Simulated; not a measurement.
# Ge8Nd4Li4, PBE: a self-consistent calculation at fixed positions

Program: an electronic-structure code (development build), plane waves with its own PAW datasets. The cell is strained, with displaced atoms. It was generated, and needn't be a real material.

## Input

Lengths are in Å, energies in eV and positions fractional. Keys for the starting density, mixing and convergence are left out.

```yaml
crystal:
  lattice:
    - [7.753974, 0.030311, 0.074276]
    - [0.015349, 3.960651, -0.17899]
    - [0.10171, -0.484024, 10.602525]
  atoms:
    - { symbol: Ge, position: [0.237097, 0.256504, 0.060317] }
    - { symbol: Ge, position: [0.273339, 0.760313, 0.567803] }
    - { symbol: Ge, position: [0.688934, 0.260682, 0.431835] }
    - { symbol: Ge, position: [0.774887, 0.753087, 0.936018] }
    - { symbol: Ge, position: [0.142366, 0.230702, 0.682341] }
    - { symbol: Ge, position: [0.348535, 0.742604, 0.186941] }
    - { symbol: Ge, position: [0.647435, 0.258321, 0.818645] }
    - { symbol: Ge, position: [0.854626, 0.754955, 0.310815] }
    - { symbol: Nd, position: [0.152323, 0.264767, 0.358819] }
    - { symbol: Nd, position: [0.365874, 0.774141, 0.864056] }
    - { symbol: Nd, position: [0.633803, 0.277862, 0.133082] }
    - { symbol: Nd, position: [0.848365, 0.764784, 0.634093] }
    - { symbol: Li, position: [0.499708, 0.265029, 0.603489] }
    - { symbol: Li, position: [0.000927, 0.758852, 0.103985] }
    - { symbol: Li, position: [0.98818, 0.224487, 0.894676] }
    - { symbol: Li, position: [0.501433, 0.77646, 0.382388] }
kpoints:
  mp_grid: { grid: [3, 5, 2], shift: [0.5, 0.0, 0.0] }
magnetization:
  spin_polarized: false
scf:
  occupations: { method: fermi_dirac }
  lower_state_search: "off"
hamiltonian:
  pseudopotentials: { kind: paw }
  xc: pbe
basis:
  ecutwfc: 420
```

## Result

- Free energy: -64505.5103 eV per cell, -4031.5944 eV per atom (its zero depends on the PAW datasets)
- Energy extrapolated to zero smearing: -64504.2738 eV per cell
- Valence electrons: 180
- k-points at the start of the run: 16
- Spin: not polarised

Electrons near each atom are the smooth valence density's integral over a sphere (radii in Å: Ge 1.40, Nd 1.40, Li 1.40). The spheres may overlap, only waves up to 11 Å⁻¹ are summed, and the values aren't ionic charges.

| Atom | Electrons |
|---|---|
| Ge 1 | 13.08 |
| Ge 2 | 13.05 |
| Ge 3 | 12.98 |
| Ge 4 | 13.09 |
| Ge 5 | 13.05 |
| Ge 6 | 13.12 |
| Ge 7 | 13.08 |
| Ge 8 | 12.95 |
| Nd 9 | 11.54 |
| Nd 10 | 11.56 |
| Nd 11 | 11.57 |
| Nd 12 | 11.53 |
| Li 13 | 2.98 |
| Li 14 | 2.89 |
| Li 15 | 2.93 |
| Li 16 | 3.05 |

Long-wave Fourier components of the smooth valence density, as its integral over the cell times exp(-iG·r), in electrons:

| h k l | d, Å | Re | Im |
|---|---|---|---|
| 0 0 1 | 10.568 | 1.17 | -0.56 |
| 1 0 0 | 7.753 | -5.19 | -0.81 |
| 1 0 1 | 6.311 | -15.6 | 2.51 |
| 1 0 -1 | 6.193 | -12.5 | -0.44 |
| 0 0 2 | 5.284 | -3.78 | 0.19 |
| 1 0 2 | 4.407 | -33.1 | -2.57 |
| 1 0 -2 | 4.327 | 28.0 | 2.48 |
| 0 1 0 | 3.948 | 0.76 | 0.12 |
| 2 0 0 | 3.876 | -50.5 | -2.83 |
| 0 1 -1 | 3.814 | -4.17 | -5.02 |
| 2 0 1 | 3.663 | 6.37 | 5.09 |
| 2 0 -1 | 3.616 | -8.63 | 5.54 |
| 0 1 1 | 3.593 | 2.50 | 4.25 |
| 1 1 0 | 3.531 | 0.88 | 1.21 |

This state isn't known to be the ground state.
